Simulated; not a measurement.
# S4Gd2Fe2, PBE: a self-consistent calculation at fixed positions

Program: an electronic-structure code (development build), plane waves with its own PAW datasets. The cell is a known structure type with other elements put in, at an estimated volume. It was generated, and needn't be a real material.

## Input

Lengths are in Å, energies in eV and positions fractional. Keys for the starting density, mixing and convergence are left out.

```yaml
crystal:
  lattice:
    - [0.0, 7.431723, 0.0]
    - [7.431723, 0.0, 0.0]
    - [3.715862, 3.715862, -5.77559]
  atoms:
    - { symbol: S, position: [0.77, 0.77, 0.46] }
    - { symbol: S, position: [0.52, 0.02, 0.96] }
    - { symbol: Gd, position: [0.0, 0.0, 0.0] }
    - { symbol: Gd, position: [0.75, 0.25, 0.5] }
    - { symbol: Fe, position: [0.54, 0.54, 0.92] }
    - { symbol: Fe, position: [0.29, 0.79, 0.42] }
    - { symbol: S, position: [0.23, 0.23, 0.54] }
    - { symbol: S, position: [0.98, 0.48, 0.04] }
kpoints:
  mp_grid: { grid: [3, 3, 3], shift: [0.0, 0.0, 0.0] }
magnetization:
  spin_polarized: false
scf:
  occupations: { method: fermi_dirac }
  lower_state_search: "off"
hamiltonian:
  pseudopotentials: { kind: paw }
  xc: pbe
basis:
  ecutwfc: 420
```

## Result

- Free energy: -31214.9096 eV per cell, -3901.8637 eV per atom (its zero depends on the PAW datasets)
- Energy extrapolated to zero smearing: -31213.5481 eV per cell
- Valence electrons: 92
- k-points at the start of the run: 6
- Spin: not polarised

Electrons near each atom are the smooth valence density's integral over a sphere (radii in Å: S 1.32, Gd 1.40, Fe 1.40). The spheres may overlap, only waves up to 11 Å⁻¹ are summed, and the values aren't ionic charges.

| Atom | Electrons |
|---|---|
| S 1 | 5.15 |
| S 2 | 5.15 |
| Gd 3 | 15.71 |
| Gd 4 | 15.71 |
| Fe 5 | 14.70 |
| Fe 6 | 14.70 |
| S 7 | 5.12 |
| S 8 | 5.12 |

Long-wave Fourier components of the smooth valence density, as its integral over the cell times exp(-iG·r), in electrons:

| h k l | d, Å | Re | Im |
|---|---|---|---|
| 0 1 0 | 6.250 | 6.06 | 1.07 |
| 0 1 1 | 6.250 | 6.06 | -1.07 |
| 1 0 1 | 6.250 | -1.07 | -6.06 |
| 1 0 0 | 6.250 | -1.07 | 6.06 |
| 1 1 2 | 3.887 | 32.7 | 12.4 |
| 1 -1 1 | 3.887 | 32.7 | 12.4 |
| 1 1 0 | 3.887 | 32.7 | -12.4 |
| 1 -1 -1 | 3.887 | 32.7 | -12.4 |
| 0 2 1 | 3.716 | 64.0 | 0.00 |
| 2 0 1 | 3.716 | 64.0 | 0.00 |
| 0 1 2 | 3.419 | -8.12 | -8.59 |
| 0 1 -1 | 3.419 | -8.12 | 8.59 |
| 1 0 2 | 3.419 | 8.59 | -8.12 |
| 1 0 -1 | 3.419 | 8.59 | 8.12 |

This state isn't known to be the ground state.
